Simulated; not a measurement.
# Sn2S2Ni3, PBEsol: a self-consistent calculation at fixed positions

Program: an electronic-structure code (development build), plane waves with its own PAW datasets. The cell is strained, with displaced atoms. It was generated, and needn't be a real material.

## Input

Lengths are in Å, energies in eV and positions fractional. Keys for the starting density, mixing and convergence are left out.

```yaml
crystal:
  lattice:
    - [2.512584, 1.445737, 4.2407]
    - [-2.802315, 1.536775, 4.388005]
    - [-0.066024, -3.059815, 4.342073]
  atoms:
    - { symbol: Sn, position: [0.526102, 0.446295, 0.462039] }
    - { symbol: S, position: [0.230302, 0.192857, 0.213318] }
    - { symbol: S, position: [0.749837, 0.830541, 0.819551] }
    - { symbol: Ni, position: [0.572932, 0.453059, 0.98578] }
    - { symbol: Ni, position: [0.994907, 0.464095, 0.524836] }
    - { symbol: Ni, position: [0.451254, 0.027369, 0.545803] }
    - { symbol: Sn, position: [0.991249, 0.952663, 0.078355] }
kpoints:
  mp_grid: { grid: [4, 4, 4], shift: [0.5, 0.5, 0.0] }
magnetization:
  spin_polarized: false
scf:
  occupations: { method: gaussian, width: 0.0238 }
  lower_state_search: "off"
hamiltonian:
  pseudopotentials: { kind: paw }
  xc: pbesol
basis:
  ecutwfc: 420
```

## Result

- Free energy: -31085.4193 eV per cell, -4440.7742 eV per atom (its zero depends on the PAW datasets)
- Energy extrapolated to zero smearing: -31085.4185 eV per cell
- Valence electrons: 94
- k-points at the start of the run: 32
- Spin: not polarised

Electrons near each atom are the smooth valence density's integral over a sphere (radii in Å: Sn 1.40, S 1.32, Ni 1.38). The spheres may overlap, only waves up to 11 Å⁻¹ are summed, and the values aren't ionic charges.

| Atom | Electrons |
|---|---|
| Sn 1 | 12.50 |
| S 2 | 5.55 |
| S 3 | 5.49 |
| Ni 4 | 18.15 |
| Ni 5 | 18.03 |
| Ni 6 | 18.37 |
| Sn 7 | 12.43 |

Long-wave Fourier components of the smooth valence density, as its integral over the cell times exp(-iG·r), in electrons:

| h k l | d, Å | Re | Im |
|---|---|---|---|
| 0 1 0 | 4.440 | -11.3 | -11.4 |
| 1 1 1 | 4.318 | 41.3 | -6.91 |
| 0 0 1 | 4.310 | -13.1 | 0.60 |
| 1 0 0 | 4.194 | -12.5 | 4.92 |
| 0 1 1 | 3.802 | 0.22 | 6.37 |
| 1 0 1 | 3.708 | -1.97 | 4.46 |
| 1 1 0 | 3.699 | -2.22 | -3.18 |
| 1 2 1 | 2.712 | 1.35 | -5.25 |
| 0 1 -1 | 2.674 | 3.05 | 6.65 |
| 1 1 2 | 2.655 | 1.64 | 6.04 |
| 1 -1 0 | 2.653 | 2.55 | -16.9 |
| 1 0 -1 | 2.594 | 3.48 | 12.8 |
| 2 1 1 | 2.567 | 5.35 | 7.22 |
| 0 2 1 | 2.319 | -11.7 | 7.21 |

This state isn't known to be the ground state.
